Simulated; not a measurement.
# La4CuLiO8, r2SCAN: a self-consistent calculation at fixed positions

Program: an electronic-structure code (development build), plane waves with its own PAW datasets. The cell is strained, with displaced atoms. It was generated, and needn't be a real material. It carries a charge of +2 e.

## Input

Lengths are in Å, energies in eV and positions fractional. Keys for the starting density, mixing and convergence are left out.

```yaml
crystal:
  lattice:
    - [-5.265686, -0.035808, 0.0804]
    - [-0.035803, -5.207992, 0.030283]
    - [-0.082787, 2.566066, 6.60267]
  atoms:
    - { symbol: La, position: [0.041016, 0.321205, 0.741085] }
    - { symbol: La, position: [0.996353, 0.602174, 0.266042] }
    - { symbol: La, position: [0.507292, 0.863195, 0.735305] }
    - { symbol: La, position: [0.460567, 0.140464, 0.287461] }
    - { symbol: Cu, position: [0.994267, 0.982735, 0.002717] }
    - { symbol: Li, position: [0.493734, 0.474473, 0.012013] }
    - { symbol: O, position: [0.745039, 0.763069, 0.985941] }
    - { symbol: O, position: [0.23321, 0.218231, 0.00646] }
    - { symbol: O, position: [0.747261, 0.233527, 0.029942] }
    - { symbol: O, position: [0.224447, 0.779421, 0.009614] }
    - { symbol: O, position: [0.99338, 0.175991, 0.384278] }
    - { symbol: O, position: [0.004593, 0.851343, 0.689956] }
    - { symbol: O, position: [0.476332, 0.753647, 0.410155] }
    - { symbol: O, position: [0.508967, 0.318431, 0.62295] }
kpoints:
  mp_grid: { grid: [4, 4, 3], shift: [0.5, 0.0, 0.0] }
magnetization:
  spin_polarized: false
scf:
  occupations: { method: methfessel_paxton, width: 0.0144 }
  lower_state_search: "off"
hamiltonian:
  pseudopotentials: { kind: paw }
  xc: r2scan
total_charge: 2
basis:
  ecutwfc: 500
```

## Result

- Free energy: -36483.9474 eV per cell, -2605.9962 eV per atom (its zero depends on the PAW datasets)
- Energy extrapolated to zero smearing: -36483.9473 eV per cell
- Valence electrons: 112
- k-points at the start of the run: 24
- Spin: not polarised

Electrons near each atom are the smooth valence density's integral over a sphere (radii in Å: La 1.40, Cu 1.40, Li 1.40, O 0.95). The spheres may overlap, only waves up to 11 Å⁻¹ are summed, and the values aren't ionic charges.

| Atom | Electrons |
|---|---|
| La 1 | 8.17 |
| La 2 | 8.05 |
| La 3 | 8.24 |
| La 4 | 8.20 |
| Cu 5 | 21.25 |
| Li 6 | 3.64 |
| O 7 | 5.71 |
| O 8 | 5.82 |
| O 9 | 5.75 |
| O 10 | 5.85 |
| O 11 | 5.57 |
| O 12 | 5.58 |
| O 13 | 5.62 |
| O 14 | 5.60 |

Long-wave Fourier components of the smooth valence density, as the integral over the cell of the density times exp(-iG·r), in electrons:

| h k l | d, Å | Re | Im |
|---|---|---|---|
| 0 0 1 | 6.615 | 23.5 | 1.10 |
| 1 0 0 | 5.263 | 15.6 | -3.04 |
| 0 1 0 | 4.864 | 21.4 | -0.91 |
| 0 1 -1 | 4.827 | 17.5 | 1.07 |
| 1 0 1 | 4.181 | 18.0 | 1.07 |
| 1 0 -1 | 4.059 | 18.6 | 1.40 |
| 1 1 0 | 3.615 | 10.3 | -0.89 |
| 1 1 -1 | 3.560 | 12.4 | 2.25 |
| 1 -1 1 | 3.555 | 11.3 | 1.54 |
| 1 -1 0 | 3.531 | 12.8 | -0.48 |
| 0 1 1 | 3.384 | 11.7 | 4.05 |
| 0 1 -2 | 3.347 | 16.7 | -0.73 |
| 0 0 2 | 3.308 | 16.8 | 0.00 |
| 1 1 1 | 2.889 | 11.7 | 5.41 |

This state isn't known to be the ground state.
